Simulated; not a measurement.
# Ag2Be4, a composed functional: a self-consistent calculation at fixed positions

Program: an electronic-structure code (development build), plane waves with its own PAW datasets. The cell is strained, with displaced atoms. It was generated, and needn't be a real material.

## Input

Lengths are in Å, energies in eV and positions fractional. Keys for the starting density, mixing and convergence are left out.

```yaml
crystal:
  lattice:
    - [-0.012034, 3.245553, 3.279096]
    - [3.174505, 0.005223, 3.261839]
    - [3.139728, 3.193519, 0.039999]
  atoms:
    - { symbol: Ag, position: [0.982161, 0.034712, 0.974055] }
    - { symbol: Ag, position: [0.252897, 0.285922, 0.189444] }
    - { symbol: Be, position: [0.625901, 0.617627, 0.637186] }
    - { symbol: Be, position: [0.108166, 0.651338, 0.60802] }
    - { symbol: Be, position: [0.637759, 0.610162, 0.119658] }
    - { symbol: Be, position: [0.641155, 0.124421, 0.605004] }
kpoints:
  mp_grid: { grid: [5, 5, 5], shift: [0.5, 0.5, 0.0] }
magnetization:
  spin_polarized: false
scf:
  occupations: { method: fermi_dirac, width: 0.0379 }
  lower_state_search: "off"
hamiltonian:
  pseudopotentials: { kind: paw }
  xc:
    exchange: { pbe: { weight: 1.0, kappa: 0.926, mu: 0.2003 } }
    correlation: pbesol
basis:
  ecutwfc: 420
```

## Result

- Free energy: -15543.4464 eV per cell, -2590.5744 eV per atom (its zero depends on the PAW datasets)
- Energy extrapolated to zero smearing: -15543.4429 eV per cell
- Valence electrons: 46
- k-points at the start of the run: 63
- Spin: not polarised

Electrons near each atom are the smooth valence density's integral over a sphere (radii in Å: Ag 1.40, Be 1.31). The spheres may overlap, only waves up to 11 Å⁻¹ are summed, and the values aren't ionic charges.

| Atom | Electrons |
|---|---|
| Ag 1 | 18.33 |
| Ag 2 | 18.32 |
| Be 3 | 2.11 |
| Be 4 | 2.08 |
| Be 5 | 2.12 |
| Be 6 | 2.10 |

Long-wave Fourier components of the smooth valence density, as its integral over the cell times exp(-iG·r), in electrons:

| h k l | d, Å | Re | Im |
|---|---|---|---|
| 1 0 0 | 3.737 | 12.9 | -11.2 |
| 1 1 1 | 3.718 | 11.2 | 13.6 |
| 0 1 0 | 3.711 | 9.51 | -15.8 |
| 0 0 1 | 3.657 | 18.0 | -9.71 |
| 1 1 0 | 3.250 | 0.48 | 1.81 |
| 1 0 1 | 3.216 | 0.18 | -1.11 |
| 0 1 1 | 3.163 | -0.13 | -2.76 |
| 2 1 1 | 2.307 | 19.7 | 2.79 |
| 1 2 1 | 2.275 | 19.4 | -2.44 |
| 1 -1 0 | 2.272 | 18.8 | 5.08 |
| 0 1 -1 | 2.266 | 17.1 | -9.18 |
| 1 0 -1 | 2.258 | 18.7 | -4.29 |
| 1 1 2 | 2.239 | 17.8 | 6.90 |
| 2 2 1 | 1.964 | 7.20 | -8.44 |

This state isn't known to be the ground state.
